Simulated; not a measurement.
# S2IrNiTiSb, PBE: a self-consistent calculation at fixed positions

Program: an electronic-structure code (development build), plane waves with its own PAW datasets. The cell is a stack of two films. It was generated, and needn't be a real material.

## Input

Lengths are in Å, energies in eV and positions fractional. Keys for the starting density, mixing and convergence are left out.

```yaml
crystal:
  lattice:
    - [4.447045, -0.00138, 0.000461]
    - [-0.001179, 3.798897, 0.000606]
    - [0.000721, 0.001109, 6.958431]
  atoms:
    - { symbol: S, position: [0.374483, 0.177849, 0.053832] }
    - { symbol: S, position: [0.90319, 0.647082, 0.227442] }
    - { symbol: Ir, position: [0.676297, 0.164635, 0.329395], spin: 1.0 }
    - { symbol: Ni, position: [0.473718, 0.315048, 0.586526], spin: 2.0 }
    - { symbol: Ti, position: [0.97604, 0.305141, 0.816068], spin: 1.0 }
    - { symbol: Sb, position: [0.406873, 0.773962, 0.801233] }
kpoints:
  mp_grid: { grid: [4, 5, 3], shift: [0.5, 0.0, 0.0] }
magnetization:
  spin_polarized: true
scf:
  occupations: { method: fermi_dirac }
hamiltonian:
  pseudopotentials: { kind: paw }
  xc: pbe
basis:
  ecutwfc: 420
```

## Result

- Free energy: -28560.5823 eV per cell, -4760.0971 eV per atom (its zero depends on the PAW datasets)
- Energy extrapolated to zero smearing: -28560.4903 eV per cell
- Valence electrons: 74
- k-points at the start of the run: 30
- Spin: collinear, with every site's spin moment under 0.01 μB

Electrons near each atom are the smooth valence density's integral over a sphere (radii in Å: S 1.32, Ir 1.40, Ni 1.38, Ti 1.40, Sb 1.40). The spheres may overlap, only waves up to 11 Å⁻¹ are summed, and the values aren't ionic charges.

| Atom | Electrons |
|---|---|
| S 1 | 5.54 |
| S 2 | 5.48 |
| Ir 3 | 16.31 |
| Ni 4 | 18.30 |
| Ti 5 | 10.78 |
| Sb 6 | 13.47 |

Long-wave Fourier components of the smooth valence density, as its integral over the cell times exp(-iG·r), in electrons:

| h k l | d, Å | Re | Im |
|---|---|---|---|
| 0 0 1 | 6.958 | -7.79 | 11.0 |
| 1 0 0 | 4.447 | -21.2 | 3.57 |
| 0 1 0 | 3.799 | -1.78 | -22.0 |
| 1 0 1 | 3.748 | 29.8 | -12.0 |
| 1 0 -1 | 3.747 | -2.28 | -0.77 |
| 0 0 2 | 3.479 | -13.4 | 5.59 |
| 0 1 1 | 3.335 | 0.35 | 5.99 |
| 0 1 -1 | 3.334 | 4.75 | 21.0 |
| 1 -1 0 | 2.889 | -10.6 | -2.83 |
| 1 1 0 | 2.888 | 6.02 | 7.89 |
| 1 0 2 | 2.740 | -12.8 | 4.61 |
| 1 0 -2 | 2.740 | 1.50 | -14.1 |
| 1 -1 -1 | 2.668 | 3.38 | 7.71 |
| 1 -1 1 | 2.668 | -11.5 | 14.2 |

This state isn't known to be the ground state.
